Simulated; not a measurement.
# Mn8Rb4, PBE: a self-consistent calculation at fixed positions

Program: an electronic-structure code (development build), plane waves with its own PAW datasets. The cell is disordered. It was generated, and needn't be a real material.

## Input

Lengths are in Å, energies in eV and positions fractional. Keys for the starting density, mixing and convergence are left out.

```yaml
crystal:
  lattice:
    - [6.541535, -0.423246, 0.380204]
    - [0.20279, 6.748064, -1.19269]
    - [0.255794, 0.574312, 6.840858]
  atoms:
    - { symbol: Mn, position: [0.429343, 0.740319, 0.991778] }
    - { symbol: Mn, position: [0.082296, 0.384461, 0.285701] }
    - { symbol: Mn, position: [0.150179, 0.005077, 0.003718] }
    - { symbol: Mn, position: [0.30436, 0.374468, 0.573413] }
    - { symbol: Mn, position: [0.807937, 0.965908, 0.838641] }
    - { symbol: Mn, position: [0.51971, 0.109869, 0.0816] }
    - { symbol: Mn, position: [0.476933, 0.463049, 0.244458] }
    - { symbol: Mn, position: [0.281805, 0.358974, 0.943353] }
    - { symbol: Rb, position: [0.914889, 0.539558, 0.757884] }
    - { symbol: Rb, position: [0.202861, 0.931646, 0.555464] }
    - { symbol: Rb, position: [0.691296, 0.163019, 0.483715] }
    - { symbol: Rb, position: [0.845121, 0.740572, 0.231334] }
kpoints:
  mp_grid: { grid: [3, 3, 3], shift: [0.0, 0.5, 0.5] }
magnetization:
  spin_polarized: false
scf:
  occupations: { method: fermi_dirac }
  lower_state_search: "off"
hamiltonian:
  pseudopotentials: { kind: paw }
  xc: pbe
basis:
  ecutwfc: 420
```

## Result

- Free energy: -44236.8191 eV per cell, -3686.4016 eV per atom (its zero depends on the PAW datasets)
- Energy extrapolated to zero smearing: -44236.2744 eV per cell
- Valence electrons: 156
- k-points at the start of the run: 14
- Spin: not polarised

Electrons near each atom are the smooth valence density's integral over a sphere (radii in Å: Mn 1.40, Rb 1.40). The spheres may overlap, only waves up to 11 Å⁻¹ are summed, and the values aren't ionic charges.

| Atom | Electrons |
|---|---|
| Mn 1 | 14.07 |
| Mn 2 | 14.13 |
| Mn 3 | 14.20 |
| Mn 4 | 14.23 |
| Mn 5 | 14.14 |
| Mn 6 | 14.22 |
| Mn 7 | 14.26 |
| Mn 8 | 14.30 |
| Rb 9 | 7.53 |
| Rb 10 | 7.52 |
| Rb 11 | 7.56 |
| Rb 12 | 7.55 |

Long-wave Fourier components of the smooth valence density, as its integral over the cell times exp(-iG·r), in electrons:

| h k l | d, Å | Re | Im |
|---|---|---|---|
| 0 1 0 | 6.823 | -2.17 | -19.5 |
| 0 0 1 | 6.817 | 32.0 | -9.13 |
| 1 0 0 | 6.536 | -12.2 | -28.2 |
| 0 1 -1 | 5.045 | 28.2 | -5.16 |
| 1 0 1 | 4.934 | -16.0 | 4.17 |
| 1 -1 0 | 4.808 | 24.3 | 14.7 |
| 1 1 0 | 4.636 | -11.0 | 25.1 |
| 0 1 1 | 4.627 | 13.0 | 27.0 |
| 1 0 -1 | 4.527 | -9.59 | -17.8 |
| 1 -1 1 | 4.181 | 1.51 | 5.49 |
| 1 1 1 | 3.838 | -5.92 | -5.54 |
| 1 1 -1 | 3.830 | 4.58 | -8.13 |
| 1 -1 -1 | 3.718 | 9.12 | 0.14 |
| 0 2 0 | 3.412 | 21.6 | 26.3 |

This state isn't known to be the ground state.
